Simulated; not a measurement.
# SrHfO3, PBE: a self-consistent calculation at fixed positions

Program: an electronic-structure code (development build), plane waves with its own PAW datasets. The cell is disordered. It was generated, and needn't be a real material.

## Input

Lengths are in Å, energies in eV and positions fractional. Keys for the starting density, mixing and convergence are left out.

```yaml
crystal:
  lattice:
    - [4.259549, 0.006522, -0.065812]
    - [0.114604, 3.803564, -0.380028]
    - [0.232047, -0.868027, 4.37809]
  atoms:
    - { symbol: Sr, position: [0.474736, 0.163068, 0.866665] }
    - { symbol: Hf, position: [0.966692, 0.075098, 0.334343] }
    - { symbol: O, position: [0.475967, 0.832182, 0.280785] }
    - { symbol: O, position: [0.874508, 0.679167, 0.635443] }
    - { symbol: O, position: [0.963864, 0.47911, 0.906002] }
kpoints:
  mp_grid: { grid: [4, 5, 4], shift: [0.0, 0.5, 0.5] }
magnetization:
  spin_polarized: false
scf:
  occupations: { method: fermi_dirac }
  lower_state_search: "off"
hamiltonian:
  pseudopotentials: { kind: paw }
  xc: pbe
basis:
  ecutwfc: 420
```

## Result

- Free energy: -20967.7803 eV per cell, -4193.5561 eV per atom (its zero depends on the PAW datasets)
- Energy extrapolated to zero smearing: -20967.7537 eV per cell
- Valence electrons: 54
- k-points at the start of the run: 40
- Spin: not polarised

Electrons near each atom are the smooth valence density's integral over a sphere (radii in Å: Sr 1.40, Hf 1.40, O 0.95). The spheres may overlap, only waves up to 11 Å⁻¹ are summed, and the values aren't ionic charges.

| Atom | Electrons |
|---|---|
| Sr 1 | 8.32 |
| Hf 2 | 23.81 |
| O 3 | 5.61 |
| O 4 | 5.62 |
| O 5 | 5.61 |

Long-wave Fourier components of the smooth valence density, as the integral over the cell of the density times exp(-iG·r), in electrons:

| h k l | d, Å | Re | Im |
|---|---|---|---|
| 0 0 1 | 4.274 | -6.16 | -11.4 |
| 1 0 0 | 4.253 | 17.3 | 7.38 |
| 0 1 0 | 3.657 | 15.7 | -5.55 |
| 0 1 -1 | 3.291 | -6.89 | 15.4 |
| 1 0 1 | 3.090 | -9.43 | -12.7 |
| 1 0 -1 | 2.945 | -9.16 | 5.34 |
| 1 1 0 | 2.838 | 3.66 | -5.23 |
| 1 -1 0 | 2.713 | 5.68 | 5.49 |
| 1 1 -1 | 2.608 | 0.01 | 21.1 |
| 1 -1 1 | 2.598 | 6.39 | -16.0 |
| 0 1 1 | 2.449 | -10.6 | -17.3 |
| 1 1 1 | 2.178 | -16.0 | -13.3 |
| 0 0 2 | 2.137 | -8.75 | 15.1 |
| 0 1 -2 | 2.135 | -18.3 | -10.5 |

This state isn't known to be the ground state.
